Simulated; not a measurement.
# Zr2Zn4, a composed functional: a self-consistent calculation at fixed positions

Program: an electronic-structure code (development build), plane waves with its own PAW datasets. The cell is strained, with displaced atoms. It was generated, and needn't be a real material.

## Input

Lengths are in Å, energies in eV and positions fractional. Keys for the starting density, mixing and convergence are left out.

```yaml
crystal:
  lattice:
    - [0.035816, 3.643381, 3.665559]
    - [3.68132, 0.006564, 3.694811]
    - [3.658284, 3.649596, 0.0296]
  atoms:
    - { symbol: Zr, position: [0.988939, 0.008531, 0.996577] }
    - { symbol: Zr, position: [0.248667, 0.255514, 0.246963] }
    - { symbol: Zn, position: [0.623737, 0.570836, 0.673781] }
    - { symbol: Zn, position: [0.119803, 0.586259, 0.655131] }
    - { symbol: Zn, position: [0.584721, 0.599103, 0.124479] }
    - { symbol: Zn, position: [0.633886, 0.103014, 0.667554] }
kpoints:
  mp_grid: { grid: [3, 3, 3], shift: [0, 0, 0] }
magnetization:
  spin_polarized: false
scf:
  occupations: { method: fermi_dirac }
hamiltonian:
  pseudopotentials: { kind: paw }
  xc: { preset: r2scan0, exx: 0.4 }
basis:
  ecutwfc: 500
```

## Result

The hybrid ran on the mesh above. Its free energy and density were then corrected to a 4×4×4 mesh, by adding the change that an r2SCAN run showed between the two meshes.

- Free energy: -21682.0986 eV per cell, -3613.6831 eV per atom (its zero depends on the PAW datasets)
- Valence electrons: 72
- k-points at the start of the run: 14
- Spin: not polarised

Electrons near each atom are the smooth valence density's integral over a sphere (radii in Å: Zr 1.40, Zn 1.40). The spheres may overlap, only waves up to 11 Å⁻¹ are summed, and the values aren't ionic charges.

| Atom | Electrons |
|---|---|
| Zr 1 | 9.97 |
| Zr 2 | 9.95 |
| Zn 3 | 11.66 |
| Zn 4 | 11.62 |
| Zn 5 | 11.64 |
| Zn 6 | 11.61 |

Long-wave Fourier components of the smooth valence density, as the integral over the cell of the density times exp(-iG·r), in electrons:

| h k l | d, Å | Re | Im |
|---|---|---|---|
| 1 1 1 | 4.246 | -3.18 | -6.72 |
| 0 1 0 | 4.236 | -9.81 | 0.60 |
| 0 0 1 | 4.201 | 0.29 | 10.7 |
| 1 0 0 | 4.191 | -6.83 | 5.05 |
| 1 1 0 | 3.665 | 3.75 | 1.34 |
| 0 1 1 | 3.651 | 0.52 | -0.29 |
| 1 0 1 | 3.643 | -6.79 | 0.96 |
| 1 2 1 | 2.608 | 8.46 | 3.96 |
| 2 1 1 | 2.584 | 7.57 | 2.16 |
| 0 1 -1 | 2.584 | 7.81 | 2.97 |
| 1 1 2 | 2.584 | 9.65 | -4.99 |
| 1 -1 0 | 2.575 | 9.12 | 2.10 |
| 1 0 -1 | 2.566 | 9.20 | 0.54 |
| 2 2 1 | 2.219 | 14.0 | -14.8 |

This state isn't known to be the ground state.
